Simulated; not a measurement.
# Sm2Sb2, PBE: a self-consistent calculation at fixed positions

Program: an electronic-structure code (development build), plane waves with its own PAW datasets. The cell matches entry 1539419 of the Crystallography Open Database, at 0.987 times its volume per atom.

## Input

Lengths are in Å, energies in eV and positions fractional. Keys for the starting density, mixing and convergence are left out.

```yaml
crystal:
  lattice:
    - [0.0, 6.24048024, 6.24048024]
    - [3.12024012, 0.0, 3.12024012]
    - [3.12024012, 3.12024012, 0.0]
  atoms:
    - { symbol: Sm, position: [0.25, 0.5, 0.5], spin: 5.0 }
    - { symbol: Sm, position: [0.75, 0.5, 0.5], spin: -5.0 }
    - { symbol: Sb, position: [0.0, 0.0, 0.0], spin: 0.0 }
    - { symbol: Sb, position: [0.5, 0.0, 0.0], spin: 0.0 }
kpoints:
  mp_grid: { grid: [3, 5, 5], shift: [0.5, 0.0, 0.0] }
magnetization:
  spin_polarized: true
scf:
  occupations: { method: fermi_dirac, width: 0.1253 }
hamiltonian:
  pseudopotentials: { kind: paw }
  xc: pbe
basis:
  ecutwfc: 420
```

## Result

- Free energy: -29462.1226 eV per cell, -7365.5307 eV per atom (its zero depends on the PAW datasets)
- Energy extrapolated to zero smearing: -29461.7384 eV per cell
- Valence electrons: 62
- k-points at the start of the run: 24
- Spin: collinear
- Total spin moment of the cell: about 0.0 μB

Electrons near each atom are the smooth valence density's integral over a sphere (radii in Å: Sm 1.40, Sb 1.40). The spheres may overlap, only waves up to 11 Å⁻¹ are summed, and the values aren't ionic charges. The spin moments are the program's own, from other spheres that don't overlap.

| Atom | Electrons | Spin moment, μB |
|---|---|---|
| Sm 1 | 13.74 | 5.51 |
| Sm 2 | 13.74 | -5.51 |
| Sb 3 | 13.28 | 0.00 |
| Sb 4 | 13.28 | 0.00 |

Long-wave Fourier components of the smooth valence density, as its integral over the cell times exp(-iG·r), in electrons:

| h k l | d, Å | Re | Im |
|---|---|---|---|
| 0 0 1 | 3.603 | 0.20 | 0.00 |
| 0 1 0 | 3.603 | 0.20 | 0.00 |
| 2 0 0 | 3.603 | 0.19 | 0.00 |
| 2 1 1 | 3.603 | 0.19 | 0.00 |
| 0 1 1 | 3.120 | 36.4 | 0.00 |
| 2 0 1 | 3.120 | 36.4 | 0.00 |
| 2 1 0 | 3.120 | 36.4 | 0.00 |
| 0 1 -1 | 2.206 | 25.1 | 0.00 |
| 2 0 -1 | 2.206 | 25.1 | 0.00 |
| 2 1 2 | 2.206 | 25.1 | 0.00 |
| 2 2 1 | 2.206 | 25.1 | 0.00 |
| 2 -1 0 | 2.206 | 25.1 | 0.00 |
| 4 1 1 | 2.206 | 25.1 | 0.00 |
| 0 1 2 | 1.882 | 1.47 | 0.00 |

This state isn't known to be the ground state. An open f shell has many self-consistent states, and a run often ends in a higher one.
